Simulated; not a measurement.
# Si2Cu2Pr2, PBEsol: a self-consistent calculation at fixed positions

Program: an electronic-structure code (development build), plane waves with its own PAW datasets. The cell matches entry 1542214 of the Crystallography Open Database, at 0.964 times its volume per atom.

## Input

Lengths are in Å, energies in eV and positions fractional. Keys for the starting density, mixing and convergence are left out.

```yaml
crystal:
  lattice:
    - [4.17136127, 0.0, 0.0]
    - [-2.08568063, 3.61250556, 0.0]
    - [0.0, 0.0, 7.81315132]
  atoms:
    - { symbol: Si, position: [0.3333, 0.6667, 0.75] }
    - { symbol: Si, position: [0.6666, 0.3333, 0.25] }
    - { symbol: Cu, position: [0.3333, 0.6667, 0.25] }
    - { symbol: Cu, position: [0.6666, 0.3333, 0.75] }
    - { symbol: Pr, position: [0.0, 0.0, 0.0] }
    - { symbol: Pr, position: [0.0, 0.0, 0.5] }
kpoints:
  mp_grid: { grid: [5, 5, 3], shift: [0.0, 0.0, 0.0] }
magnetization:
  spin_polarized: false
scf:
  occupations: { method: gaussian, width: 0.1768 }
  lower_state_search: "off"
hamiltonian:
  pseudopotentials: { kind: paw }
  xc: pbesol
basis:
  ecutwfc: 420
```

## Result

- Free energy: -28105.9713 eV per cell, -4684.3286 eV per atom (its zero depends on the PAW datasets)
- Energy extrapolated to zero smearing: -28105.7145 eV per cell
- Valence electrons: 72
- k-points at the start of the run: 18
- Spin: not polarised

Electrons near each atom are the smooth valence density's integral over a sphere (radii in Å: Si 1.40, Cu 1.40, Pr 1.40). The spheres may overlap, only waves up to 11 Å⁻¹ are summed, and the values aren't ionic charges.

| Atom | Electrons |
|---|---|
| Si 1 | 3.45 |
| Si 2 | 3.45 |
| Cu 3 | 18.77 |
| Cu 4 | 18.77 |
| Pr 5 | 10.43 |
| Pr 6 | 10.43 |

Long-wave Fourier components of the smooth valence density, as its integral over the cell times exp(-iG·r), in electrons:

| h k l | d, Å | Re | Im |
|---|---|---|---|
| 0 0 2 | 3.907 | -20.8 | 0.00 |
| 0 1 0 | 3.612 | -3.35 | 0.00 |
| 1 0 0 | 3.612 | -3.36 | -0.01 |
| 1 -1 0 | 3.612 | -3.36 | -0.01 |
| 0 1 1 | 3.279 | 23.8 | 0.00 |
| 0 1 -1 | 3.279 | -23.8 | 0.00 |
| 1 0 1 | 3.279 | -23.8 | -0.01 |
| 1 0 -1 | 3.279 | 23.8 | 0.01 |
| 1 -1 1 | 3.279 | 23.8 | 0.01 |
| 1 -1 -1 | 3.279 | -23.8 | -0.01 |
| 0 1 2 | 2.652 | 23.4 | 0.00 |
| 0 1 -2 | 2.652 | 23.4 | 0.00 |
| 1 0 2 | 2.652 | 23.4 | 0.00 |
| 1 0 -2 | 2.652 | 23.4 | 0.00 |

This state isn't known to be the ground state.
